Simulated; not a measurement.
# CoTaBa2O6, PBE: a self-consistent calculation at fixed positions

Program: an electronic-structure code (development build), plane waves with its own PAW datasets. The cell is a known structure type with other elements put in, at an estimated volume. It was generated, and needn't be a real material.

## Input

Lengths are in Å, energies in eV and positions fractional. Keys for the starting density, mixing and convergence are left out.

```yaml
crystal:
  lattice:
    - [0.0, 3.96939112, 3.96939112]
    - [3.96939112, 0.0, 3.96939112]
    - [3.96939112, 3.96939112, 0.0]
  atoms:
    - { symbol: Co, position: [0.0, 0.0, 0.0], spin: 4.0 }
    - { symbol: Ta, position: [0.5, 0.5, 0.5] }
    - { symbol: Ba, position: [0.25, 0.25, 0.25] }
    - { symbol: Ba, position: [0.75, 0.75, 0.75] }
    - { symbol: O, position: [0.750668168, 0.249331832, 0.249331832] }
    - { symbol: O, position: [0.249331832, 0.750668168, 0.750668168] }
    - { symbol: O, position: [0.249331832, 0.750668168, 0.249331832] }
    - { symbol: O, position: [0.750668168, 0.249331832, 0.750668168] }
    - { symbol: O, position: [0.249331832, 0.249331832, 0.750668168] }
    - { symbol: O, position: [0.750668168, 0.750668168, 0.249331832] }
kpoints:
  mp_grid: { grid: [4, 4, 4], shift: [0.0, 0.0, 0.0] }
magnetization:
  spin_polarized: true
scf:
  occupations: { method: gaussian, width: 0.02 }
hamiltonian:
  pseudopotentials: { kind: paw }
  xc: pbe
basis:
  ecutwfc: 420
```

## Result

- Free energy: -30371.7432 eV per cell, -3037.1743 eV per atom (its zero depends on the PAW datasets)
- Energy extrapolated to zero smearing: -30371.7432 eV per cell
- Valence electrons: 86
- k-points at the start of the run: 8
- Spin: collinear, with every site's spin moment under 0.01 μB

Electrons near each atom are the smooth valence density's integral over a sphere (radii in Å: Co 1.39, Ta 1.40, Ba 1.40, O 0.95). The spheres may overlap, only waves up to 11 Å⁻¹ are summed, and the values aren't ionic charges.

| Atom | Electrons |
|---|---|
| Co 1 | 17.20 |
| Ta 2 | 11.96 |
| Ba 3 | 7.46 |
| Ba 4 | 7.46 |
| O 5 | 5.73 |
| O 6 | 5.73 |
| O 7 | 5.73 |
| O 8 | 5.73 |
| O 9 | 5.73 |
| O 10 | 5.73 |

Long-wave Fourier components of the smooth valence density, as its integral over the cell times exp(-iG·r), in electrons:

| h k l | d, Å | Re | Im |
|---|---|---|---|
| 1 1 1 | 4.583 | 5.48 | 0.00 |
| 0 0 1 | 4.583 | 5.48 | 0.00 |
| 0 1 0 | 4.583 | 5.48 | 0.00 |
| 1 0 0 | 4.583 | 5.48 | 0.00 |
| 0 1 1 | 3.969 | 22.1 | 0.00 |
| 1 0 1 | 3.969 | 22.1 | 0.00 |
| 1 1 0 | 3.969 | 22.1 | 0.00 |
| 1 1 2 | 2.807 | 15.3 | 0.00 |
| 1 -1 0 | 2.807 | 15.3 | 0.00 |
| 0 1 -1 | 2.807 | 15.3 | 0.00 |
| 1 0 -1 | 2.807 | 15.3 | 0.00 |
| 1 2 1 | 2.807 | 15.3 | 0.00 |
| 2 1 1 | 2.807 | 15.3 | 0.00 |
| 0 1 2 | 2.394 | 6.13 | 0.00 |

This state isn't known to be the ground state.
